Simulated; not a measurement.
# C3H4Cl2, PBEsol: a self-consistent calculation at fixed positions

Program: an electronic-structure code (development build), plane waves with its own PAW datasets. The system is an isolated atom, molecule or cluster in a periodic box.

## Input

Lengths are in Å, energies in eV and positions fractional. Keys for the starting density, mixing and convergence are left out.

```yaml
crystal:
  lattice:
    - [12.889968, 0.0, 0.0]
    - [0.0, 13.882925, 0.0]
    - [0.0, 0.0, 13.17223]
  atoms:
    - { symbol: C, position: [0.569950855, 0.531659693, 0.561041874] }
    - { symbol: C, position: [0.512652834, 0.509765375, 0.47854398] }
    - { symbol: C, position: [0.457852062, 0.418557262, 0.453922588] }
    - { symbol: H, position: [0.570392816, 0.471960226, 0.626792242] }
    - { symbol: Cl, position: [0.618619784, 0.645897493, 0.591868928] }
    - { symbol: H, position: [0.496590471, 0.573825351, 0.430476844] }
    - { symbol: H, position: [0.381380216, 0.426900659, 0.422951564] }
    - { symbol: Cl, position: [0.538227686, 0.354102507, 0.373207758] }
    - { symbol: H, position: [0.449435955, 0.370071015, 0.530786184] }
kpoints:
  mp_grid: { grid: [1, 1, 1], shift: [0.0, 0.0, 0.0] }
magnetization:
  spin_polarized: false
scf:
  occupations: { method: fixed }
  lower_state_search: "off"
hamiltonian:
  pseudopotentials: { kind: paw }
  xc: pbesol
basis:
  ecutwfc: 420
```

## Result

- Free energy: -2924.1894 eV per cell, -324.9099 eV per atom (its zero depends on the PAW datasets)
- Valence electrons: 30
- k-points at the start of the run: 1
- Spin: not polarised

Electrons near each atom are the smooth valence density's integral over a sphere (radii in Å: C 1.06, H 0.66, Cl 1.28). The spheres may overlap, only waves up to 11 Å⁻¹ are summed, and the values aren't ionic charges.

| Atom | Electrons |
|---|---|
| C 1 | 4.34 |
| C 2 | 4.61 |
| C 3 | 4.50 |
| H 4 | 0.74 |
| Cl 5 | 6.32 |
| H 6 | 0.84 |
| H 7 | 0.89 |
| Cl 8 | 6.39 |
| H 9 | 0.73 |

Long-wave Fourier components of the smooth valence density, as its integral over the cell times exp(-iG·r), in electrons:

| h k l | d, Å | Re | Im |
|---|---|---|---|
| 0 1 0 | 13.883 | -22.7 | -1.75 |
| 0 0 1 | 13.172 | -24.9 | -1.35 |
| 1 0 0 | 12.890 | -26.1 | 6.66 |
| 0 1 1 | 9.556 | 12.0 | 1.60 |
| 0 1 -1 | 9.556 | 26.4 | 0.18 |
| 1 1 0 | 9.446 | 16.4 | -1.55 |
| 1 -1 0 | 9.446 | 23.4 | -7.13 |
| 1 0 1 | 9.213 | 19.1 | -2.93 |
| 1 0 -1 | 9.213 | 24.3 | -7.29 |
| 1 1 1 | 7.676 | -5.82 | -2.19 |
| 1 1 -1 | 7.676 | -21.8 | 5.36 |
| 1 -1 1 | 7.676 | -24.1 | 6.41 |
| 1 -1 -1 | 7.676 | -16.0 | 3.80 |
| 0 2 0 | 6.941 | 7.38 | 2.37 |

This state isn't known to be the ground state.
